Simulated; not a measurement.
# AuC2N2Se2, r2SCAN: a self-consistent calculation at fixed positions

Program: an electronic-structure code (development build), plane waves with its own PAW datasets. The cell is a known structure type with other elements put in, at an estimated volume, with no exact symmetry. It was generated, and needn't be a real material.

## Input

Lengths are in Å, energies in eV and positions fractional. Keys for the starting density, mixing and convergence are left out.

```yaml
crystal:
  lattice:
    - [4.12153411, -0.04770964, -0.04707548]
    - [1.68449292, 5.4984515, -0.05116161]
    - [0.4637022, 1.13360237, 6.32577498]
  atoms:
    - { symbol: Au, position: [0.002685, 0.01137, 0.014298] }
    - { symbol: C, position: [0.212397, 0.528849, 0.776665] }
    - { symbol: C, position: [0.751937, 0.481729, 0.216205] }
    - { symbol: "N", position: [0.93737, 0.275076, 0.138951] }
    - { symbol: "N", position: [0.147867, 0.720047, 0.858819] }
    - { symbol: Se, position: [0.328611, 0.232801, 0.723045] }
    - { symbol: Se, position: [0.653148, 0.819771, 0.278661] }
kpoints:
  mp_grid: { grid: [5, 4, 3], shift: [0.5, 0.5, 0.0] }
magnetization:
  spin_polarized: false
scf:
  occupations: { method: fermi_dirac }
  lower_state_search: "off"
hamiltonian:
  pseudopotentials: { kind: paw }
  xc: r2scan
basis:
  ecutwfc: 500
```

## Result

- Free energy: -25385.9538 eV per cell, -3626.5648 eV per atom (its zero depends on the PAW datasets)
- Energy extrapolated to zero smearing: -25385.9006 eV per cell
- Valence electrons: 69
- k-points at the start of the run: 30
- Spin: not polarised

Electrons near each atom are the smooth valence density's integral over a sphere (radii in Å: Au 1.40, C 1.06, N 1.02, Se 1.40). The spheres may overlap, only waves up to 11 Å⁻¹ are summed, and the values aren't ionic charges.

| Atom | Electrons |
|---|---|
| Au 1 | 18.40 |
| C 2 | 4.49 |
| C 3 | 3.84 |
| N 4 | 5.18 |
| N 5 | 5.19 |
| Se 6 | 15.37 |
| Se 7 | 15.02 |

Long-wave Fourier components of the smooth valence density, as its integral over the cell times exp(-iG·r), in electrons:

| h k l | d, Å | Re | Im |
|---|---|---|---|
| 0 0 1 | 6.337 | 18.8 | -1.38 |
| 0 1 0 | 5.436 | 15.4 | -2.19 |
| 0 1 1 | 4.527 | 29.1 | -6.58 |
| 1 0 0 | 3.955 | 7.73 | -2.63 |
| 0 1 -1 | 3.816 | -5.64 | 4.25 |
| 1 1 0 | 3.725 | -6.13 | 0.48 |
| 1 1 1 | 3.403 | 2.69 | -1.77 |
| 1 0 1 | 3.368 | 45.5 | -1.42 |
| 1 0 -1 | 3.343 | -9.00 | -0.61 |
| 0 0 2 | 3.169 | -14.5 | -2.14 |
| 1 1 -1 | 3.049 | 32.0 | -2.35 |
| 0 1 2 | 2.967 | -3.55 | -0.91 |
| 1 -1 0 | 2.846 | 19.4 | 4.93 |
| 0 2 0 | 2.718 | -8.14 | 3.73 |

This state isn't known to be the ground state.
